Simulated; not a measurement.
# NaAl, r2SCAN: a self-consistent calculation at fixed positions

Program: an electronic-structure code (development build), plane waves with its own PAW datasets. The cell is a known structure type with other elements put in, at an estimated volume. It was generated, and needn't be a real material.

## Input

Lengths are in Å, energies in eV and positions fractional. Keys for the starting density, mixing and convergence are left out.

```yaml
crystal:
  lattice:
    - [0.0, 2.516575, 2.516575]
    - [2.516575, 0.0, 2.516575]
    - [2.516575, 2.516575, 0.0]
  atoms:
    - { symbol: Na, position: [0.0, 0.0, 0.0] }
    - { symbol: Al, position: [0.5, 0.5, 0.5] }
kpoints:
  mp_grid: { grid: [6, 6, 6], shift: [0.0, 0.0, 0.0] }
magnetization:
  spin_polarized: false
scf:
  occupations: { method: fermi_dirac, width: 0.032 }
  lower_state_search: "off"
hamiltonian:
  pseudopotentials: { kind: paw }
  xc: r2scan
basis:
  ecutwfc: 500
```

## Result

- Free energy: -2025.9200 eV per cell, -1012.9600 eV per atom (its zero depends on the PAW datasets)
- Energy extrapolated to zero smearing: -2025.9144 eV per cell
- Valence electrons: 12
- k-points at the start of the run: 16
- Spin: not polarised

Electrons near each atom are the smooth valence density's integral over a sphere (radii in Å: Na 1.40, Al 1.40). The spheres may overlap, only waves up to 11 Å⁻¹ are summed, and the values aren't ionic charges.

| Atom | Electrons |
|---|---|
| Na 1 | 8.89 |
| Al 2 | 2.04 |

Long-wave Fourier components of the smooth valence density, as its integral over the cell times exp(-iG·r), in electrons:

| h k l | d, Å | Re | Im |
|---|---|---|---|
| 0 0 1 | 2.906 | 6.13 | 0.00 |
| 0 1 0 | 2.906 | 6.13 | 0.00 |
| 1 0 0 | 2.906 | 6.13 | 0.00 |
| 1 1 1 | 2.906 | 6.13 | 0.00 |
| 0 1 1 | 2.517 | 6.17 | 0.00 |
| 1 0 1 | 2.517 | 6.17 | 0.00 |
| 1 1 0 | 2.517 | 6.17 | 0.00 |
| 0 1 -1 | 1.780 | 4.72 | 0.00 |
| 1 0 -1 | 1.780 | 4.72 | 0.00 |
| 1 1 2 | 1.780 | 4.72 | 0.00 |
| 1 2 1 | 1.780 | 4.72 | 0.00 |
| 1 -1 0 | 1.780 | 4.72 | 0.00 |
| 2 1 1 | 1.780 | 4.72 | 0.00 |
| 0 1 2 | 1.518 | 4.19 | 0.00 |

This state isn't known to be the ground state.
